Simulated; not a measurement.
# HSiGaCa, PBE: a self-consistent calculation at fixed positions

Program: an electronic-structure code (development build), plane waves with its own PAW datasets. The cell is strained, with displaced atoms. It was generated, and needn't be a real material.

## Input

Lengths are in Å, energies in eV and positions fractional. Keys for the starting density, mixing and convergence are left out.

```yaml
crystal:
  lattice:
    - [4.056739, 0.068378, -0.063277]
    - [-1.969152, 3.554382, 0.011954]
    - [-0.073666, -0.026461, 4.696146]
  atoms:
    - { symbol: H, position: [0.687648, 0.383438, 0.942472] }
    - { symbol: Si, position: [0.350813, 0.665114, 0.434254] }
    - { symbol: Ga, position: [0.659998, 0.369703, 0.554671] }
    - { symbol: Ca, position: [0.970455, 0.010053, 0.0078] }
kpoints:
  mp_grid: { grid: [5, 5, 4], shift: [0.5, 0.5, 0.0] }
magnetization:
  spin_polarized: false
scf:
  occupations: { method: fermi_dirac }
  lower_state_search: "off"
hamiltonian:
  pseudopotentials: { kind: paw }
  xc: pbe
basis:
  ecutwfc: 420
```

## Result

- Free energy: -6252.6551 eV per cell, -1563.1638 eV per atom (its zero depends on the PAW datasets)
- Energy extrapolated to zero smearing: -6252.6537 eV per cell
- Valence electrons: 28
- k-points at the start of the run: 51
- Spin: not polarised

Electrons near each atom are the smooth valence density's integral over a sphere (radii in Å: H 0.66, Si 1.40, Ga 1.40, Ca 1.40). The spheres may overlap, only waves up to 11 Å⁻¹ are summed, and the values aren't ionic charges.

| Atom | Electrons |
|---|---|
| H 1 | 0.66 |
| Si 2 | 3.49 |
| Ga 3 | 12.33 |
| Ca 4 | 8.45 |

Long-wave Fourier components of the smooth valence density, as its integral over the cell times exp(-iG·r), in electrons:

| h k l | d, Å | Re | Im |
|---|---|---|---|
| 0 0 1 | 4.694 | -4.23 | 2.62 |
| 0 1 0 | 3.587 | -1.90 | -6.68 |
| 1 0 0 | 3.580 | -0.38 | 8.93 |
| 1 -1 0 | 3.480 | 2.69 | -7.15 |
| 1 0 -1 | 2.893 | 13.2 | -3.04 |
| 0 1 -1 | 2.864 | 8.34 | 6.86 |
| 0 1 1 | 2.836 | 13.5 | 2.31 |
| 1 -1 -1 | 2.825 | 3.78 | 8.87 |
| 1 0 1 | 2.803 | 6.86 | -6.44 |
| 1 -1 1 | 2.767 | 10.6 | 6.98 |
| 0 0 2 | 2.347 | 11.1 | -4.77 |
| 1 1 0 | 2.090 | 11.3 | -1.09 |
| 1 -2 0 | 2.030 | 10.0 | 4.67 |
| 2 -1 0 | 2.027 | 10.4 | 3.69 |

This state isn't known to be the ground state.
